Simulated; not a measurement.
# TbTe2Pd2, PBE: a self-consistent calculation at fixed positions

Program: an electronic-structure code (development build), plane waves with its own PAW datasets. The cell is a known structure type with other elements put in, at an estimated volume. It was generated, and needn't be a real material.

## Input

Lengths are in Å, energies in eV and positions fractional. Keys for the starting density, mixing and convergence are left out.

```yaml
crystal:
  lattice:
    - [0.0, 4.58847443, 0.0]
    - [4.58847443, 0.0, 0.0]
    - [2.29423771, 2.29423771, -5.47975376]
  atoms:
    - { symbol: Tb, position: [0.0, 0.0, 0.0], spin: 6.0 }
    - { symbol: Te, position: [0.385, 0.385, 0.23] }
    - { symbol: Te, position: [0.615, 0.615, 0.77] }
    - { symbol: Pd, position: [0.75, 0.25, 0.5], spin: 1.0 }
    - { symbol: Pd, position: [0.25, 0.75, 0.5], spin: 1.0 }
kpoints:
  mp_grid: { grid: [4, 4, 4], shift: [0.0, 0.0, 0.5] }
magnetization:
  spin_polarized: true
scf:
  occupations: { method: fermi_dirac, width: 0.0481 }
hamiltonian:
  pseudopotentials: { kind: paw }
  xc: pbe
basis:
  ecutwfc: 420
```

## Result

- Free energy: -37851.2282 eV per cell, -7570.2456 eV per atom (its zero depends on the PAW datasets)
- Energy extrapolated to zero smearing: -37851.2027 eV per cell
- Valence electrons: 87
- k-points at the start of the run: 32 (the crystal's symmetry wasn't imposed)
- Spin: collinear
- Total spin moment of the cell: about 5.6 μB

Electrons near each atom are the smooth valence density's integral over a sphere (radii in Å: Tb 1.40, Te 1.40, Pd 1.40). The spheres may overlap, only waves up to 11 Å⁻¹ are summed, and the values aren't ionic charges. The spin moments are the program's own, from other spheres that don't overlap.

| Atom | Electrons | Spin moment, μB |
|---|---|---|
| Tb 1 | 16.67 | 5.57 |
| Te 2 | 14.32 | 0.00 |
| Te 3 | 14.32 | 0.00 |
| Pd 4 | 17.32 | -0.01 |
| Pd 5 | 17.32 | -0.01 |

Long-wave Fourier components of the smooth valence density, as its integral over the cell times exp(-iG·r), in electrons:

| h k l | d, Å | Re | Im |
|---|---|---|---|
| 0 0 1 | 5.480 | -12.3 | 0.00 |
| 0 1 1 | 4.232 | -3.57 | 0.00 |
| 1 0 1 | 4.232 | -3.57 | 0.00 |
| 0 1 0 | 4.232 | -3.57 | 0.00 |
| 1 0 0 | 4.232 | -3.57 | 0.00 |
| 1 -1 0 | 3.244 | 7.40 | 0.00 |
| 1 1 1 | 3.244 | 7.39 | 0.00 |
| 0 1 2 | 2.858 | 21.1 | 0.00 |
| 1 0 2 | 2.858 | 21.1 | 0.00 |
| 0 1 -1 | 2.858 | 21.1 | 0.00 |
| 1 0 -1 | 2.858 | 21.1 | 0.00 |
| 1 1 2 | 2.792 | 35.2 | 0.00 |
| 1 -1 1 | 2.792 | 35.2 | 0.00 |
| 1 -1 -1 | 2.792 | 35.2 | 0.00 |

This state isn't known to be the ground state. An open f shell has many self-consistent states, and a run often ends in a higher one.
